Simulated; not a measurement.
# Mn2Ir2, PBE: a self-consistent calculation at fixed positions

Program: an electronic-structure code (development build), plane waves with its own PAW datasets. The cell is strained, with displaced atoms. It was generated, and needn't be a real material.

## Input

Lengths are in Å, energies in eV and positions fractional. Keys for the starting density, mixing and convergence are left out.

```yaml
crystal:
  lattice:
    - [3.988196, 0.037145, -0.063349]
    - [0.037145, 4.008952, 0.033408]
    - [-0.059865, 0.03157, 3.624639]
  atoms:
    - { symbol: Mn, position: [0.982948, 0.507784, 0.498132] }
    - { symbol: Mn, position: [0.495665, 0.985572, 0.509829] }
    - { symbol: Ir, position: [0.999467, 0.988378, 0.998826] }
    - { symbol: Ir, position: [0.496325, 0.480132, 0.012042] }
kpoints:
  mp_grid: { grid: [5, 5, 5], shift: [0.0, 0.0, 0.5] }
magnetization:
  spin_polarized: false
scf:
  occupations: { method: fermi_dirac }
  lower_state_search: "off"
hamiltonian:
  pseudopotentials: { kind: paw }
  xc: pbe
basis:
  ecutwfc: 420
```

## Result

- Free energy: -31667.8602 eV per cell, -7916.9651 eV per atom (its zero depends on the PAW datasets)
- Energy extrapolated to zero smearing: -31667.7487 eV per cell
- Valence electrons: 64
- k-points at the start of the run: 63
- Spin: not polarised

Electrons near each atom are the smooth valence density's integral over a sphere (radii in Å: Mn 1.40, Ir 1.40). The spheres may overlap, only waves up to 11 Å⁻¹ are summed, and the values aren't ionic charges.

| Atom | Electrons |
|---|---|
| Mn 1 | 14.61 |
| Mn 2 | 14.60 |
| Ir 3 | 15.94 |
| Ir 4 | 15.94 |

Long-wave Fourier components of the smooth valence density, as its integral over the cell times exp(-iG·r), in electrons:

| h k l | d, Å | Re | Im |
|---|---|---|---|
| 0 1 0 | 4.008 | 0.03 | 1.05 |
| 1 0 0 | 3.986 | -0.06 | 0.72 |
| 0 0 1 | 3.623 | 0.17 | -0.22 |
| 1 1 0 | 2.853 | -1.32 | 0.34 |
| 1 -1 0 | 2.800 | -1.33 | -2.52 |
| 1 0 -1 | 2.726 | 0.05 | -0.98 |
| 0 1 1 | 2.711 | -0.02 | -0.36 |
| 0 1 -1 | 2.664 | 0.25 | -3.22 |
| 1 0 1 | 2.639 | 0.07 | -0.92 |
| 1 -1 -1 | 2.254 | 30.3 | 0.48 |
| 1 1 -1 | 2.254 | 30.1 | 3.88 |
| 1 1 1 | 2.230 | 30.0 | 2.09 |
| 1 -1 1 | 2.179 | 28.9 | -1.21 |
| 0 2 0 | 2.004 | 25.8 | 2.84 |

This state isn't known to be the ground state.
